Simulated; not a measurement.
# Sn2Ta2O6Si, PBE: a self-consistent calculation at fixed positions

Program: an electronic-structure code (development build), plane waves with its own PAW datasets. The cell is a crystal's, with a point defect. It was generated, and needn't be a real material.

## Input

Lengths are in Å, energies in eV and positions fractional. Keys for the starting density, mixing and convergence are left out.

```yaml
crystal:
  lattice:
    - [8.03547, -0.092205, -0.126295]
    - [-0.046102, 4.176776, -0.074587]
    - [-0.063147, -0.074587, 4.067392]
  atoms:
    - { symbol: Sn, position: [0.000919, 0.996956, 0.997098] }
    - { symbol: Sn, position: [0.499775, 0.001601, 0.997723] }
    - { symbol: Ta, position: [0.24898, 0.499314, 0.504359] }
    - { symbol: Ta, position: [0.750526, 0.491646, 0.500692] }
    - { symbol: O, position: [0.000653, 0.496463, 0.502627] }
    - { symbol: O, position: [0.501257, 0.501574, 0.501956] }
    - { symbol: O, position: [0.249683, 0.997965, 0.494938] }
    - { symbol: O, position: [0.750633, 0.999377, 0.493525] }
    - { symbol: O, position: [0.250479, 0.499818, 0.998638] }
    - { symbol: O, position: [0.748788, 0.49968, 0.001413] }
    - { symbol: Si, position: [0.999543, 0.090919, 0.503955] }
kpoints:
  mp_grid: { grid: [3, 4, 5], shift: [0.5, 0.0, 0.0] }
magnetization:
  spin_polarized: false
scf:
  occupations: { method: fermi_dirac }
  lower_state_search: "off"
hamiltonian:
  pseudopotentials: { kind: paw }
  xc: pbe
basis:
  ecutwfc: 420
```

## Result

- Free energy: -35949.8136 eV per cell, -3268.1649 eV per atom (its zero depends on the PAW datasets)
- Energy extrapolated to zero smearing: -35949.7250 eV per cell
- Valence electrons: 94
- k-points at the start of the run: 31
- Spin: not polarised

Electrons near each atom are the smooth valence density's integral over a sphere (radii in Å: Sn 1.40, Ta 1.40, O 0.95, Si 1.40). The spheres may overlap, only waves up to 11 Å⁻¹ are summed, and the values aren't ionic charges.

| Atom | Electrons |
|---|---|
| Sn 1 | 12.98 |
| Sn 2 | 11.92 |
| Ta 3 | 11.77 |
| Ta 4 | 11.77 |
| O 5 | 5.95 |
| O 6 | 5.72 |
| O 7 | 5.73 |
| O 8 | 5.74 |
| O 9 | 5.71 |
| O 10 | 5.71 |
| Si 11 | 5.63 |

Long-wave Fourier components of the smooth valence density, as its integral over the cell times exp(-iG·r), in electrons:

| h k l | d, Å | Re | Im |
|---|---|---|---|
| 1 0 0 | 8.031 | 3.47 | -0.06 |
| 0 1 0 | 4.174 | -5.70 | -1.53 |
| 0 0 1 | 4.064 | -9.21 | 0.42 |
| 2 0 0 | 4.016 | -5.27 | -0.28 |
| 1 -1 0 | 3.740 | 1.24 | 0.78 |
| 1 0 -1 | 3.674 | -1.96 | -0.18 |
| 1 1 0 | 3.669 | 2.07 | -0.90 |
| 1 0 1 | 3.580 | -1.26 | 0.03 |
| 0 1 -1 | 2.967 | 19.1 | 1.34 |
| 2 -1 0 | 2.928 | 20.7 | 0.40 |
| 2 0 -1 | 2.903 | 18.5 | -0.50 |
| 2 1 0 | 2.861 | 20.1 | -0.09 |
| 0 1 1 | 2.860 | 18.4 | 0.53 |
| 2 0 1 | 2.812 | 17.9 | 0.53 |

This state isn't known to be the ground state.
